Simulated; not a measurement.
# PbMnO3, r2SCAN: a self-consistent calculation at fixed positions

Program: an electronic-structure code (development build), plane waves with its own PAW datasets. The cell is a known structure type with other elements put in, at an estimated volume. It was generated, and needn't be a real material.

## Input

Lengths are in Å, energies in eV and positions fractional. Keys for the starting density, mixing and convergence are left out.

```yaml
crystal:
  lattice:
    - [3.86440166, 0.0, 0.0]
    - [0.0, 3.86440166, 0.0]
    - [0.0, 0.0, 3.9964275]
  atoms:
    - { symbol: Pb, position: [0.0, 0.0, 0.0] }
    - { symbol: Mn, position: [0.5, 0.5, 0.5284] }
    - { symbol: O, position: [0.5, 0.5, 0.084] }
    - { symbol: O, position: [0.5, 0.0, 0.582] }
    - { symbol: O, position: [0.0, 0.5, 0.582] }
kpoints:
  mp_grid: { grid: [5, 5, 5], shift: [0.5, 0.5, 0.0] }
magnetization:
  spin_polarized: false
scf:
  occupations: { method: fermi_dirac }
  lower_state_search: "off"
hamiltonian:
  pseudopotentials: { kind: paw }
  xc: r2scan
basis:
  ecutwfc: 500
```

## Result

- Free energy: -17529.1300 eV per cell, -3505.8260 eV per atom (its zero depends on the PAW datasets)
- Energy extrapolated to zero smearing: -17529.0342 eV per cell
- Valence electrons: 47
- k-points at the start of the run: 18
- Spin: not polarised

Electrons near each atom are the smooth valence density's integral over a sphere (radii in Å: Pb 1.40, Mn 1.40, O 0.95). The spheres may overlap, only waves up to 11 Å⁻¹ are summed, and the values aren't ionic charges.

| Atom | Electrons |
|---|---|
| Pb 1 | 11.78 |
| Mn 2 | 15.56 |
| O 3 | 5.67 |
| O 4 | 5.67 |
| O 5 | 5.67 |

Long-wave Fourier components of the smooth valence density, as the integral over the cell of the density times exp(-iG·r), in electrons:

| h k l | d, Å | Re | Im |
|---|---|---|---|
| 0 0 1 | 3.996 | -6.70 | 4.51 |
| 0 1 0 | 3.864 | -7.46 | 0.00 |
| 1 0 0 | 3.864 | -7.46 | 0.00 |
| 0 1 1 | 2.778 | 12.8 | 0.42 |
| 0 1 -1 | 2.778 | 12.8 | -0.42 |
| 1 0 1 | 2.778 | 12.8 | 0.42 |
| 1 0 -1 | 2.778 | 12.8 | -0.42 |
| 1 1 0 | 2.732 | 12.1 | 0.00 |
| 1 -1 0 | 2.732 | 12.1 | 0.00 |
| 1 1 1 | 2.256 | 6.18 | -3.81 |
| 1 1 -1 | 2.256 | 6.18 | 3.81 |
| 1 -1 1 | 2.256 | 6.18 | -3.81 |
| 1 -1 -1 | 2.256 | 6.18 | 3.81 |
| 0 0 2 | 1.998 | 15.8 | -10.4 |

This state isn't known to be the ground state. Spin polarisation was switched off, and a magnetic state may lie much lower.
